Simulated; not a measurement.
# Sr2InAgCl6, r2SCAN: a self-consistent calculation at fixed positions

Program: an electronic-structure code (development build), plane waves with its own PAW datasets. The cell is a known structure type with other elements put in, at an estimated volume. It was generated, and needn't be a real material.

## Input

Lengths are in Å, energies in eV and positions fractional. Keys for the starting density, mixing and convergence are left out.

```yaml
crystal:
  lattice:
    - [0.0, 5.011532, 5.011532]
    - [5.011532, 0.0, 5.011532]
    - [5.011532, 5.011532, 0.0]
  atoms:
    - { symbol: Sr, position: [0.25, 0.25, 0.25] }
    - { symbol: Sr, position: [0.75, 0.75, 0.75] }
    - { symbol: In, position: [0.0, 0.0, 0.0] }
    - { symbol: Ag, position: [0.5, 0.5, 0.5] }
    - { symbol: Cl, position: [0.76021, 0.23979, 0.23979] }
    - { symbol: Cl, position: [0.23979, 0.76021, 0.23979] }
    - { symbol: Cl, position: [0.23979, 0.76021, 0.76021] }
    - { symbol: Cl, position: [0.76021, 0.23979, 0.76021] }
    - { symbol: Cl, position: [0.23979, 0.23979, 0.76021] }
    - { symbol: Cl, position: [0.76021, 0.76021, 0.23979] }
kpoints:
  mp_grid: { grid: [3, 3, 3], shift: [0.0, 0.0, 0.0] }
magnetization:
  spin_polarized: false
scf:
  occupations: { method: fermi_dirac }
  lower_state_search: "off"
hamiltonian:
  pseudopotentials: { kind: paw }
  xc: r2scan
basis:
  ecutwfc: 500
```

## Result

- Free energy: -26839.9737 eV per cell, -2683.9974 eV per atom (its zero depends on the PAW datasets)
- Energy extrapolated to zero smearing: -26839.9282 eV per cell
- Valence electrons: 94
- k-points at the start of the run: 4
- Spin: not polarised

Electrons near each atom are the smooth valence density's integral over a sphere (radii in Å: Sr 1.40, In 1.40, Ag 1.40, Cl 1.28). The spheres may overlap, only waves up to 11 Å⁻¹ are summed, and the values aren't ionic charges.

| Atom | Electrons |
|---|---|
| Sr 1 | 7.87 |
| Sr 2 | 7.87 |
| In 3 | 11.89 |
| Ag 4 | 18.12 |
| Cl 5 | 6.32 |
| Cl 6 | 6.32 |
| Cl 7 | 6.32 |
| Cl 8 | 6.32 |
| Cl 9 | 6.32 |
| Cl 10 | 6.32 |

Long-wave Fourier components of the smooth valence density, as its integral over the cell times exp(-iG·r), in electrons:

| h k l | d, Å | Re | Im |
|---|---|---|---|
| 0 1 0 | 5.787 | -3.74 | 0.00 |
| 1 0 0 | 5.787 | -3.74 | 0.00 |
| 1 1 1 | 5.787 | -3.74 | 0.00 |
| 0 0 1 | 5.787 | -3.74 | 0.00 |
| 0 1 1 | 5.011 | 23.8 | 0.00 |
| 1 0 1 | 5.011 | 23.8 | 0.00 |
| 1 1 0 | 5.011 | 23.8 | 0.00 |
| 1 1 2 | 3.544 | 24.9 | 0.00 |
| 1 -1 0 | 3.544 | 24.9 | 0.00 |
| 0 1 -1 | 3.544 | 24.9 | 0.00 |
| 1 0 -1 | 3.544 | 24.9 | 0.00 |
| 1 2 1 | 3.544 | 24.9 | 0.00 |
| 2 1 1 | 3.544 | 24.9 | 0.00 |
| 0 2 1 | 3.022 | -5.63 | 0.00 |

This state isn't known to be the ground state.
